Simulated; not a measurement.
# NaFeO2, HSE06: a self-consistent calculation at fixed positions

Program: an electronic-structure code (development build), plane waves with its own PAW datasets. The cell is a known structure type with other elements put in, at an estimated volume. It was generated, and needn't be a real material.

## Input

Lengths are in Å, energies in eV and positions fractional. Keys for the starting density, mixing and convergence are left out.

```yaml
crystal:
  lattice:
    - [1.403954, 2.431719, 0.0]
    - [-1.403954, 2.431719, 0.0]
    - [0.0, -1.621146, 5.182421]
  atoms:
    - { symbol: Na, position: [0.0, 0.0, 0.0] }
    - { symbol: Fe, position: [0.5, 0.5, 0.5], spin: 4.0 }
    - { symbol: O, position: [0.228, 0.228, 0.684] }
    - { symbol: O, position: [0.772, 0.772, 0.316] }
kpoints:
  mp_grid: { grid: [7, 7, 4], shift: [0, 0, 0] }
magnetization:
  spin_polarized: true
scf:
  occupations: { method: fermi_dirac }
hamiltonian:
  pseudopotentials: { kind: paw }
  xc: hse06
basis:
  ecutwfc: 420
```

## Result

- Free energy: -7100.7427 eV per cell, -1775.1857 eV per atom (its zero depends on the PAW datasets)
- Energy extrapolated to zero smearing: -7100.7427 eV per cell
- Valence electrons: 37
- k-points at the start of the run: 60
- Spin: collinear
- Total spin moment of the cell: about 1.0 μB

Electrons near each atom are the smooth valence density's integral over a sphere (radii in Å: Na 1.40, Fe 1.40, O 0.95). The spheres may overlap, only waves up to 11 Å⁻¹ are summed, and the values aren't ionic charges. The spin moments are the program's own, from other spheres that don't overlap.

| Atom | Electrons | Spin moment, μB |
|---|---|---|
| Na 1 | 8.67 | 0.00 |
| Fe 2 | 17.44 | 0.89 |
| O 3 | 5.87 | -0.01 |
| O 4 | 5.87 | -0.01 |

Long-wave Fourier components of the smooth valence density, as its integral over the cell times exp(-iG·r), in electrons:

| h k l | d, Å | Re | Im |
|---|---|---|---|
| 0 0 1 | 5.182 | -10.5 | 0.00 |
| 0 0 2 | 2.591 | 11.0 | 0.00 |
| 0 1 0 | 2.402 | -2.73 | 0.00 |
| 1 0 0 | 2.402 | -2.73 | 0.00 |
| 1 1 -1 | 2.402 | -2.73 | 0.00 |
| 0 1 -1 | 2.321 | 8.37 | 0.00 |
| 1 0 -1 | 2.321 | 8.37 | 0.00 |
| 1 1 0 | 2.321 | 8.37 | 0.00 |
| 0 1 1 | 2.062 | 19.5 | 0.00 |
| 1 0 1 | 2.062 | 19.5 | 0.00 |
| 1 1 -2 | 2.062 | 19.5 | 0.00 |
| 0 1 -2 | 1.915 | 0.68 | 0.00 |
| 1 0 -2 | 1.915 | 0.68 | 0.00 |
| 1 1 1 | 1.915 | 0.68 | 0.00 |

This state isn't known to be the ground state. A hybrid can settle in a wrong state on a partly filled d or f shell, so these values are doubtful.
